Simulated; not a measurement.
# Ti2Al2O2C2, r2SCAN +U: a self-consistent calculation at fixed positions

Program: an electronic-structure code (development build), plane waves with its own PAW datasets. The cell is a known structure type with other elements put in, then strained and with its atoms displaced. It was generated, and needn't be a real material.

## Input

Lengths are in Å, energies in eV and positions fractional. Keys for the starting density, mixing and convergence are left out.

```yaml
crystal:
  lattice:
    - [1.514661, 2.620138, 0.025288]
    - [-1.520233, 2.623355, 0.00153]
    - [0.075018, -1.70015, 9.247437]
  atoms:
    - { symbol: Ti, position: [0.033026, 0.993039, 0.009715] }
    - { symbol: Ti, position: [0.520679, 0.451058, 0.50561] }
    - { symbol: Al, position: [0.753978, 0.695587, 0.223761] }
    - { symbol: Al, position: [0.307405, 0.288462, 0.778943] }
    - { symbol: O, position: [0.19032, 0.16031, 0.615231] }
    - { symbol: O, position: [0.807757, 0.754375, 0.412372] }
    - { symbol: C, position: [0.704874, 0.593226, 0.866989] }
    - { symbol: C, position: [0.412438, 0.39312, 0.134036] }
kpoints:
  mp_grid: { grid: [7, 7, 2], shift: [0.0, 0.0, 0.0] }
magnetization:
  spin_polarized: true
scf:
  occupations: { method: fermi_dirac }
hamiltonian:
  pseudopotentials: { kind: paw }
  xc: r2scan
  hubbard: { projectors: atomic, sites: [{ species: Ti, l: d, u_eff: 2.73 }] }
basis:
  ecutwfc: 500
```

## Result

- Free energy: -7729.0226 eV per cell, -966.1278 eV per atom (its zero depends on the PAW datasets)
- Energy extrapolated to zero smearing: -7728.9928 eV per cell
- Valence electrons: 50
- k-points at the start of the run: 50
- Spin: collinear
- Total spin moment of the cell: about 1.4 μB

Electrons near each atom are the smooth valence density's integral over a sphere (radii in Å: Ti 1.40, Al 1.40, O 0.95, C 1.06). The spheres may overlap, only waves up to 11 Å⁻¹ are summed, and the values aren't ionic charges. The spin moments are the program's own, from other spheres that don't overlap.

| Atom | Electrons | Spin moment, μB |
|---|---|---|
| Ti 1 | 11.81 | 0.02 |
| Ti 2 | 12.08 | 0.87 |
| Al 3 | 3.95 | 0.00 |
| Al 4 | 4.66 | 0.00 |
| O 5 | 6.06 | 0.01 |
| O 6 | 6.02 | 0.01 |
| C 7 | 4.25 | 0.00 |
| C 8 | 4.34 | 0.00 |

Long-wave Fourier components of the smooth valence density, as its integral over the cell times exp(-iG·r), in electrons:

| h k l | d, Å | Re | Im |
|---|---|---|---|
| 0 0 1 | 9.255 | -3.27 | 0.53 |
| 0 0 2 | 4.628 | 18.3 | -2.30 |
| 0 0 3 | 3.085 | -2.12 | -1.31 |
| 1 0 0 | 2.617 | 0.15 | 0.50 |
| 0 1 0 | 2.615 | -1.30 | -1.29 |
| 1 1 -1 | 2.607 | -0.82 | -0.22 |
| 0 1 -1 | 2.587 | 5.41 | 0.53 |
| 1 1 0 | 2.581 | 6.20 | -1.70 |
| 1 0 -1 | 2.570 | 6.23 | -2.41 |
| 1 0 1 | 2.470 | 10.8 | -1.36 |
| 0 1 1 | 2.452 | 11.1 | 1.95 |
| 1 1 -2 | 2.444 | 11.2 | 3.72 |
| 0 1 -2 | 2.384 | 9.73 | 2.18 |
| 1 1 1 | 2.380 | 10.0 | -1.71 |

This state isn't known to be the ground state.
